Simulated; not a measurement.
# Sr2MoFeO6, PBE: a self-consistent calculation at fixed positions

Program: an electronic-structure code (development build), plane waves with its own PAW datasets. The cell is a slab in vacuum. It was generated, and needn't be a real material.

## Input

Lengths are in Å, energies in eV and positions fractional. Keys for the starting density, mixing and convergence are left out.

```yaml
crystal:
  lattice:
    - [5.45386, 0.0, 0.0]
    - [-0.16695, -5.427435, 0.0]
    - [0.0, 0.0, 16.731804]
  atoms:
    - { symbol: Sr, position: [0.122116, 0.366152, 0.170037] }
    - { symbol: Sr, position: [0.595616, 0.886124, 0.164882] }
    - { symbol: Mo, position: [0.62038, 0.378581, 0.055095] }
    - { symbol: Fe, position: [0.116817, 0.88211, 0.050714] }
    - { symbol: O, position: [0.598837, 0.380887, 0.172352] }
    - { symbol: O, position: [0.099027, 0.870622, 0.160369] }
    - { symbol: O, position: [0.35606, 0.619581, 0.052162] }
    - { symbol: O, position: [0.364177, 0.126317, 0.057689] }
    - { symbol: O, position: [0.85894, 0.14066, 0.047961] }
    - { symbol: O, position: [0.858631, 0.620505, 0.056391] }
kpoints:
  mp_grid: { grid: [4, 4, 1], shift: [0.0, 0.5, 0.0] }
magnetization:
  spin_polarized: false
scf:
  occupations: { method: fermi_dirac }
  lower_state_search: "off"
hamiltonian:
  pseudopotentials: { kind: paw }
  xc: pbe
basis:
  ecutwfc: 420
```

## Result

- Free energy: -19932.9927 eV per cell, -1993.2993 eV per atom (its zero depends on the PAW datasets)
- Energy extrapolated to zero smearing: -19932.9256 eV per cell
- Valence electrons: 86
- k-points at the start of the run: 8
- Spin: not polarised

Electrons near each atom are the smooth valence density's integral over a sphere (radii in Å: Sr 1.40, Mo 1.40, Fe 1.40, O 0.95). The spheres may overlap, only waves up to 11 Å⁻¹ are summed, and the values aren't ionic charges.

| Atom | Electrons |
|---|---|
| Sr 1 | 8.03 |
| Sr 2 | 8.04 |
| Mo 3 | 13.64 |
| Fe 4 | 16.46 |
| O 5 | 5.65 |
| O 6 | 5.62 |
| O 7 | 5.65 |
| O 8 | 5.73 |
| O 9 | 5.69 |
| O 10 | 5.73 |

Long-wave Fourier components of the smooth valence density, as the integral over the cell of the density times exp(-iG·r), in electrons:

| h k l | d, Å | Re | Im |
|---|---|---|---|
| 0 0 1 | 16.732 | 66.0 | -44.5 |
| 0 0 2 | 8.366 | 25.6 | -57.1 |
| 0 0 3 | 5.577 | -0.74 | -40.3 |
| 1 0 0 | 5.451 | 1.52 | -2.76 |
| 0 1 0 | 5.427 | 2.11 | 0.82 |
| 1 0 1 | 5.183 | 0.81 | -2.00 |
| 1 0 -1 | 5.183 | 3.36 | -2.66 |
| 0 1 1 | 5.163 | 2.06 | 1.05 |
| 0 1 -1 | 5.163 | 2.63 | 1.82 |
| 1 0 2 | 4.567 | 1.06 | -1.85 |
| 1 0 -2 | 4.567 | 4.91 | -0.91 |
| 0 1 2 | 4.553 | 3.16 | 0.76 |
| 0 1 -2 | 4.553 | 1.65 | 3.61 |
| 0 0 4 | 4.183 | -1.30 | -22.2 |

This state isn't known to be the ground state. Spin polarisation was switched off, and a magnetic state may lie much lower.
